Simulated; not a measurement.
# Co2NdB2, a composed functional: a self-consistent calculation at fixed positions

Program: an electronic-structure code (development build), plane waves with its own PAW datasets. The cell matches entry 1510999 of the Crystallography Open Database, at 1.034 times its volume per atom.

## Input

Lengths are in Å, energies in eV and positions fractional. Keys for the starting density, mixing and convergence are left out.

```yaml
crystal:
  lattice:
    - [0.0, 3.632127, 0.0]
    - [3.632127, 0.0, 0.0]
    - [1.816064, 1.816064, -4.973952]
  atoms:
    - { symbol: Co, position: [0.75, 0.25, 0.5] }
    - { symbol: Co, position: [0.25, 0.75, 0.5] }
    - { symbol: Nd, position: [0.0, 0.0, 0.0] }
    - { symbol: B, position: [0.375, 0.375, 0.25] }
    - { symbol: B, position: [0.625, 0.625, 0.75] }
kpoints:
  mp_grid: { grid: [3, 3, 2], shift: [0, 0, 0] }
magnetization:
  spin_polarized: false
scf:
  occupations: { method: gaussian, width: 0.2538 }
hamiltonian:
  pseudopotentials: { kind: paw }
  xc: { exchange: pbesol, correlation: pbesol, exx: { coeff: 0.134 } }
basis:
  ecutwfc: 420
```

## Result

The hybrid ran on the mesh above. Its free energy and density were then corrected to a 5×5×4 mesh, by adding the change that a PBEsol run showed between the two meshes.

- Free energy: -17748.6831 eV per cell, -3549.7366 eV per atom (its zero depends on the PAW datasets)
- Valence electrons: 54
- Spin: not polarised

Electrons near each atom are the smooth valence density's integral over a sphere (radii in Å: Co 1.39, Nd 1.40, B 1.15). The spheres may overlap, only waves up to 11 Å⁻¹ are summed, and the values aren't ionic charges.

| Atom | Electrons |
|---|---|
| Co 1 | 17.01 |
| Co 2 | 17.01 |
| Nd 3 | 11.61 |
| B 4 | 2.64 |
| B 5 | 2.64 |

Long-wave Fourier components of the smooth valence density, as its integral over the cell times exp(-iG·r), in electrons:

| h k l | d, Å | Re | Im |
|---|---|---|---|
| 0 0 1 | 4.974 | -20.1 | 0.00 |
| 0 1 1 | 3.412 | 5.28 | 0.00 |
| 1 0 1 | 3.412 | 5.27 | 0.00 |
| 0 1 0 | 3.412 | 5.28 | 0.00 |
| 1 0 0 | 3.412 | 5.28 | 0.00 |
| 1 1 1 | 2.568 | -15.9 | 0.00 |
| 1 -1 0 | 2.568 | -15.9 | 0.00 |
| 0 0 2 | 2.487 | 25.4 | 0.00 |
| 0 1 2 | 2.449 | 6.00 | 0.00 |
| 0 1 -1 | 2.449 | 6.00 | 0.00 |
| 1 0 2 | 2.449 | 5.98 | 0.00 |
| 1 0 -1 | 2.449 | 5.98 | 0.00 |
| 1 1 0 | 2.282 | 25.4 | 0.00 |
| 1 1 2 | 2.282 | 25.4 | 0.00 |

This state isn't known to be the ground state.
